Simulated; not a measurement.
# RhMn3N, r2SCAN: a self-consistent calculation at fixed positions

Program: an electronic-structure code (development build), plane waves with its own PAW datasets. The cell is a known structure type with other elements put in, then strained and with its atoms displaced. It was generated, and needn't be a real material.

## Input

Lengths are in Å, energies in eV and positions fractional. Keys for the starting density, mixing and convergence are left out.

```yaml
crystal:
  lattice:
    - [4.059505, -0.103001, -0.055616]
    - [-0.103001, 3.882463, 0.062673]
    - [-0.055616, 0.062673, 4.030851]
  atoms:
    - { symbol: Rh, position: [0.998135, 0.99954, 0.99731] }
    - { symbol: Mn, position: [0.005433, 0.503843, 0.50042] }
    - { symbol: Mn, position: [0.49589, 0.000783, 0.498142] }
    - { symbol: Mn, position: [0.497944, 0.502397, 0.998513] }
    - { symbol: "N", position: [0.499893, 0.498425, 0.50231] }
kpoints:
  mp_grid: { grid: [5, 5, 5], shift: [0.5, 0.0, 0.0] }
magnetization:
  spin_polarized: false
scf:
  occupations: { method: fermi_dirac, width: 0.0475 }
  lower_state_search: "off"
hamiltonian:
  pseudopotentials: { kind: paw }
  xc: r2scan
basis:
  ecutwfc: 500
```

## Result

- Free energy: -18509.5104 eV per cell, -3701.9021 eV per atom (its zero depends on the PAW datasets)
- Energy extrapolated to zero smearing: -18509.4760 eV per cell
- Valence electrons: 67
- k-points at the start of the run: 63
- Spin: not polarised

Electrons near each atom are the smooth valence density's integral over a sphere (radii in Å: Rh 1.40, Mn 1.40, N 1.02). The spheres may overlap, only waves up to 11 Å⁻¹ are summed, and the values aren't ionic charges.

| Atom | Electrons |
|---|---|
| Rh 1 | 16.10 |
| Mn 2 | 14.63 |
| Mn 3 | 14.85 |
| Mn 4 | 14.66 |
| N 5 | 5.07 |

Long-wave Fourier components of the smooth valence density, as the integral over the cell of the density times exp(-iG·r), in electrons:

| h k l | d, Å | Re | Im |
|---|---|---|---|
| 1 0 0 | 4.054 | -2.94 | -0.74 |
| 0 0 1 | 4.028 | -2.93 | 0.28 |
| 0 1 0 | 3.877 | -2.90 | 0.41 |
| 1 0 -1 | 2.896 | 3.41 | 0.43 |
| 1 -1 0 | 2.877 | 3.36 | 0.14 |
| 0 1 1 | 2.837 | 3.28 | -0.10 |
| 1 0 1 | 2.821 | 3.27 | 0.77 |
| 0 1 -1 | 2.752 | 3.13 | 0.13 |
| 1 1 0 | 2.733 | 3.12 | 0.53 |
| 1 -1 -1 | 2.388 | 32.1 | 0.18 |
| 1 -1 1 | 2.297 | 30.9 | 0.84 |
| 1 1 1 | 2.266 | 30.5 | 0.08 |
| 1 1 -1 | 2.258 | 30.4 | -0.57 |
| 2 0 0 | 2.027 | 31.6 | 0.22 |

This state isn't known to be the ground state. Spin polarisation was switched off, and a magnetic state may lie much lower.
